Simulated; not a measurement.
# Ca4Cd2As4, a composed functional: a self-consistent calculation at fixed positions

Program: an electronic-structure code (development build), plane waves with its own PAW datasets. The cell is strained, with displaced atoms. It was generated, and needn't be a real material.

## Input

Lengths are in Å, energies in eV and positions fractional. Keys for the starting density, mixing and convergence are left out.

```yaml
crystal:
  lattice:
    - [4.41755, -0.041406, 0.138626]
    - [2.287946, -8.359785, 0.111453]
    - [-0.229372, 0.036466, -7.245831]
  atoms:
    - { symbol: Ca, position: [0.263613, 0.377071, 0.422017] }
    - { symbol: Ca, position: [0.699011, 0.599105, 0.927697] }
    - { symbol: Ca, position: [0.450508, 0.065037, 0.763304] }
    - { symbol: Ca, position: [0.467643, 0.928824, 0.26724] }
    - { symbol: Cd, position: [0.072501, 0.798525, 0.628474] }
    - { symbol: Cd, position: [0.847913, 0.188101, 0.078487] }
    - { symbol: As, position: [0.053999, 0.874086, 0.005513] }
    - { symbol: As, position: [0.92444, 0.114895, 0.499695] }
    - { symbol: As, position: [0.31825, 0.37998, 0.038736] }
    - { symbol: As, position: [0.707046, 0.636898, 0.497532] }
kpoints:
  mp_grid: { grid: [3, 1, 2], shift: [0, 0, 0] }
magnetization:
  spin_polarized: false
scf:
  occupations: { method: fermi_dirac }
hamiltonian:
  pseudopotentials: { kind: paw }
  xc: { preset: r2scan0, exx: 0.343 }
basis:
  ecutwfc: 500
```

## Result

The hybrid ran on the mesh above. Its free energy and density were then corrected to a 4×2×3 mesh, by adding the change that an r2SCAN run showed between the two meshes.

- Free energy: -43285.4857 eV per cell, -4328.5486 eV per atom (its zero depends on the PAW datasets)
- Valence electrons: 140
- k-points at the start of the run: 4
- Spin: not polarised

Electrons near each atom are the smooth valence density's integral over a sphere (radii in Å: Ca 1.40, Cd 1.40, As 1.40). The spheres may overlap, only waves up to 11 Å⁻¹ are summed, and the values aren't ionic charges.

| Atom | Electrons |
|---|---|
| Ca 1 | 8.35 |
| Ca 2 | 8.30 |
| Ca 3 | 8.38 |
| Ca 4 | 8.43 |
| Cd 5 | 18.78 |
| Cd 6 | 18.81 |
| As 7 | 14.17 |
| As 8 | 14.14 |
| As 9 | 14.19 |
| As 10 | 14.12 |

Long-wave Fourier components of the smooth valence density, as its integral over the cell times exp(-iG·r), in electrons:

| h k l | d, Å | Re | Im |
|---|---|---|---|
| 0 1 0 | 8.338 | 16.4 | 1.60 |
| 0 0 1 | 7.235 | 2.91 | 0.22 |
| 0 1 -1 | 5.489 | 19.3 | -20.8 |
| 0 1 1 | 5.440 | -19.5 | -15.3 |
| 1 1 0 | 4.283 | 19.8 | 6.96 |
| 1 0 0 | 4.245 | 21.5 | 4.31 |
| 0 2 0 | 4.169 | -12.6 | -1.10 |
| 1 1 -1 | 3.793 | 16.2 | 7.05 |
| 1 0 -1 | 3.758 | -6.98 | -9.81 |
| 0 2 -1 | 3.627 | -5.50 | 20.5 |
| 0 0 2 | 3.617 | 46.5 | -20.4 |
| 0 2 1 | 3.598 | 8.51 | 14.9 |
| 1 1 1 | 3.587 | 3.37 | 8.74 |
| 1 0 1 | 3.571 | -0.79 | 2.39 |

This state isn't known to be the ground state.
